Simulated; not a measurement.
# O4AsB, a composed functional: a self-consistent calculation at fixed positions

Program: an electronic-structure code (development build), plane waves with its own PAW datasets. The cell is strained, with displaced atoms. It was generated, and needn't be a real material.

## Input

Lengths are in Å, energies in eV and positions fractional. Keys for the starting density, mixing and convergence are left out.

```yaml
crystal:
  lattice:
    - [0.090424, 4.396303, 0.053444]
    - [4.250032, 0.090424, -0.073913]
    - [2.226616, 2.202591, -3.292332]
  atoms:
    - { symbol: O, position: [0.415652, 0.267038, 0.738373] }
    - { symbol: O, position: [0.711345, 0.125479, 0.250316] }
    - { symbol: O, position: [0.855755, 0.981139, 0.733797] }
    - { symbol: O, position: [0.038876, 0.598273, 0.239359] }
    - { symbol: As, position: [0.009013, 0.99515, 0.005984] }
    - { symbol: B, position: [0.727916, 0.235513, 0.50504] }
kpoints:
  mp_grid: { grid: [5, 5, 6], shift: [0.5, 0.5, 0.0] }
magnetization:
  spin_polarized: false
scf:
  occupations: { method: fermi_dirac, width: 0.0396 }
  lower_state_search: "off"
hamiltonian:
  pseudopotentials: { kind: paw }
  xc: { exchange: r2scan, correlation: pbe }
basis:
  ecutwfc: 500
```

## Result

- Free energy: -7294.1715 eV per cell, -1215.6952 eV per atom (its zero depends on the PAW datasets)
- Energy extrapolated to zero smearing: -7294.1715 eV per cell
- Valence electrons: 42
- k-points at the start of the run: 76
- Spin: not polarised

Electrons near each atom are the smooth valence density's integral over a sphere (radii in Å: O 0.95, As 1.40, B 1.15). The spheres may overlap, only waves up to 11 Å⁻¹ are summed, and the values aren't ionic charges.

| Atom | Electrons |
|---|---|
| O 1 | 6.19 |
| O 2 | 6.14 |
| O 3 | 6.08 |
| O 4 | 6.21 |
| As 5 | 18.45 |
| B 6 | 5.67 |

Long-wave Fourier components of the smooth valence density, as its integral over the cell times exp(-iG·r), in electrons:

| h k l | d, Å | Re | Im |
|---|---|---|---|
| 1 0 0 | 3.694 | 13.1 | 5.93 |
| 0 1 1 | 3.623 | 13.6 | 6.81 |
| 1 0 1 | 3.607 | 13.3 | -7.54 |
| 0 1 0 | 3.508 | 14.5 | -5.94 |
| 0 0 1 | 3.280 | 8.50 | -0.35 |
| 1 1 1 | 3.119 | 7.79 | -0.21 |
| 1 -1 0 | 2.990 | 6.40 | -0.66 |
| 1 1 2 | 2.269 | 10.2 | -12.8 |
| 1 -1 -1 | 2.258 | 7.04 | -11.6 |
| 1 1 0 | 2.252 | 8.53 | 12.2 |
| 2 0 1 | 2.196 | -1.13 | -0.83 |
| 1 -1 1 | 2.164 | 8.47 | 9.52 |
| 0 2 1 | 2.123 | 0.18 | -1.19 |
| 1 0 -1 | 1.978 | 6.00 | 2.35 |

This state isn't known to be the ground state.
